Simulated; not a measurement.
# Tm2Se2, BLYP: a self-consistent calculation at fixed positions

Program: an electronic-structure code (development build), plane waves with its own PAW datasets. The cell is disordered. It was generated, and needn't be a real material.

## Input

Lengths are in Å, energies in eV and positions fractional. Keys for the starting density, mixing and convergence are left out.

```yaml
crystal:
  lattice:
    - [4.577105, -1.02163, -0.037546]
    - [-0.55497, 4.662323, -0.65327]
    - [0.678677, 0.107777, 4.334198]
  atoms:
    - { symbol: Tm, position: [0.071053, 0.649874, 0.608376] }
    - { symbol: Tm, position: [0.69876, 0.032064, 0.557557] }
    - { symbol: Se, position: [0.051513, 0.292244, 0.049496] }
    - { symbol: Se, position: [0.33482, 0.987398, 0.113045] }
kpoints:
  mp_grid: { grid: [4, 4, 4], shift: [0.5, 0.0, 0.0] }
magnetization:
  spin_polarized: false
scf:
  occupations: { method: fermi_dirac, width: 0.1001 }
  lower_state_search: "off"
hamiltonian:
  pseudopotentials: { kind: paw }
  xc: blyp
basis:
  ecutwfc: 420
```

## Result

- Free energy: -36829.5865 eV per cell, -9207.3966 eV per atom (its zero depends on the PAW datasets)
- Energy extrapolated to zero smearing: -36829.3034 eV per cell
- Valence electrons: 78
- k-points at the start of the run: 32
- Spin: not polarised

Electrons near each atom are the smooth valence density's integral over a sphere (radii in Å: Tm 1.40, Se 1.40). The spheres may overlap, only waves up to 11 Å⁻¹ are summed, and the values aren't ionic charges.

| Atom | Electrons |
|---|---|
| Tm 1 | 21.20 |
| Tm 2 | 21.20 |
| Se 3 | 15.37 |
| Se 4 | 15.38 |

Long-wave Fourier components of the smooth valence density, as the integral over the cell of the density times exp(-iG·r), in electrons:

| h k l | d, Å | Re | Im |
|---|---|---|---|
| 0 1 0 | 4.461 | 17.1 | -0.22 |
| 1 0 0 | 4.409 | 16.8 | -5.79 |
| 0 0 1 | 4.329 | -9.61 | 5.83 |
| 1 -1 0 | 3.789 | -31.1 | 9.24 |
| 1 0 1 | 3.258 | -9.36 | -12.1 |
| 0 1 -1 | 3.258 | 8.27 | -10.2 |
| 1 -1 1 | 3.116 | 11.6 | -11.2 |
| 0 1 1 | 2.974 | -11.3 | -22.8 |
| 1 0 -1 | 2.943 | 7.32 | -26.5 |
| 1 1 0 | 2.734 | -14.6 | 11.8 |
| 1 -1 -1 | 2.644 | 15.5 | 4.00 |
| 1 1 1 | 2.319 | -24.7 | -33.6 |
| 1 1 -1 | 2.304 | 16.0 | -37.4 |
| 1 -2 0 | 2.304 | -21.7 | 14.3 |

This state isn't known to be the ground state. Spin polarisation was switched off, and a magnetic state may lie much lower.
